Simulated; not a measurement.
# I2O2Sc2Te, r2SCAN: a self-consistent calculation at fixed positions

Program: an electronic-structure code (development build), plane waves with its own PAW datasets. The cell is a crystal's, with a point defect. It was generated, and needn't be a real material.

## Input

Lengths are in Å, energies in eV and positions fractional. Keys for the starting density, mixing and convergence are left out.

```yaml
crystal:
  lattice:
    - [4.122094, 0.107799, -0.01122]
    - [0.120059, 4.49269, 0.062688]
    - [-0.027493, 0.137921, 9.430314]
  atoms:
    - { symbol: I, position: [0.249881, 0.225121, 0.166408] }
    - { symbol: I, position: [0.723758, 0.745402, 0.844319] }
    - { symbol: O, position: [0.734477, 0.770529, 0.470281] }
    - { symbol: O, position: [0.277921, 0.268893, 0.529793] }
    - { symbol: Sc, position: [0.735804, 0.242572, 0.398761] }
    - { symbol: Sc, position: [0.286046, 0.723332, 0.590985] }
    - { symbol: Te, position: [0.257692, 0.791201, 0.004537] }
kpoints:
  mp_grid: { grid: [5, 4, 2], shift: [0.0, 0.0, 0.0] }
magnetization:
  spin_polarized: false
scf:
  occupations: { method: fermi_dirac, width: 0.0164 }
  lower_state_search: "off"
hamiltonian:
  pseudopotentials: { kind: paw }
  xc: r2scan
basis:
  ecutwfc: 500
```

## Result

- Free energy: -27470.2497 eV per cell, -3924.3214 eV per atom (its zero depends on the PAW datasets)
- Energy extrapolated to zero smearing: -27470.2461 eV per cell
- Valence electrons: 84
- k-points at the start of the run: 22
- Spin: not polarised

Electrons near each atom are the smooth valence density's integral over a sphere (radii in Å: I 1.40, O 0.95, Sc 1.40, Te 1.40). The spheres may overlap, only waves up to 11 Å⁻¹ are summed, and the values aren't ionic charges.

| Atom | Electrons |
|---|---|
| I 1 | 15.28 |
| I 2 | 15.35 |
| O 3 | 5.62 |
| O 4 | 5.61 |
| Sc 5 | 9.30 |
| Sc 6 | 9.38 |
| Te 7 | 14.55 |

Long-wave Fourier components of the smooth valence density, as its integral over the cell times exp(-iG·r), in electrons:

| h k l | d, Å | Re | Im |
|---|---|---|---|
| 0 0 1 | 9.427 | 3.67 | -1.51 |
| 0 0 2 | 4.714 | 16.7 | 0.46 |
| 0 1 0 | 4.487 | 3.89 | 12.0 |
| 1 0 0 | 4.118 | -6.53 | -11.7 |
| 0 1 1 | 4.097 | -22.9 | 8.70 |
| 0 1 -1 | 4.007 | 31.6 | 14.9 |
| 1 0 -1 | 3.783 | 12.1 | -8.27 |
| 1 0 1 | 3.764 | -8.64 | -12.6 |
| 0 1 2 | 3.298 | -8.29 | 11.8 |
| 0 1 -2 | 3.204 | 11.1 | 11.6 |
| 0 0 3 | 3.142 | -15.9 | 1.51 |
| 1 1 0 | 3.117 | -7.76 | -4.62 |
| 1 0 -2 | 3.111 | 32.4 | -8.40 |
| 1 0 2 | 3.091 | -35.8 | -9.56 |

This state isn't known to be the ground state.
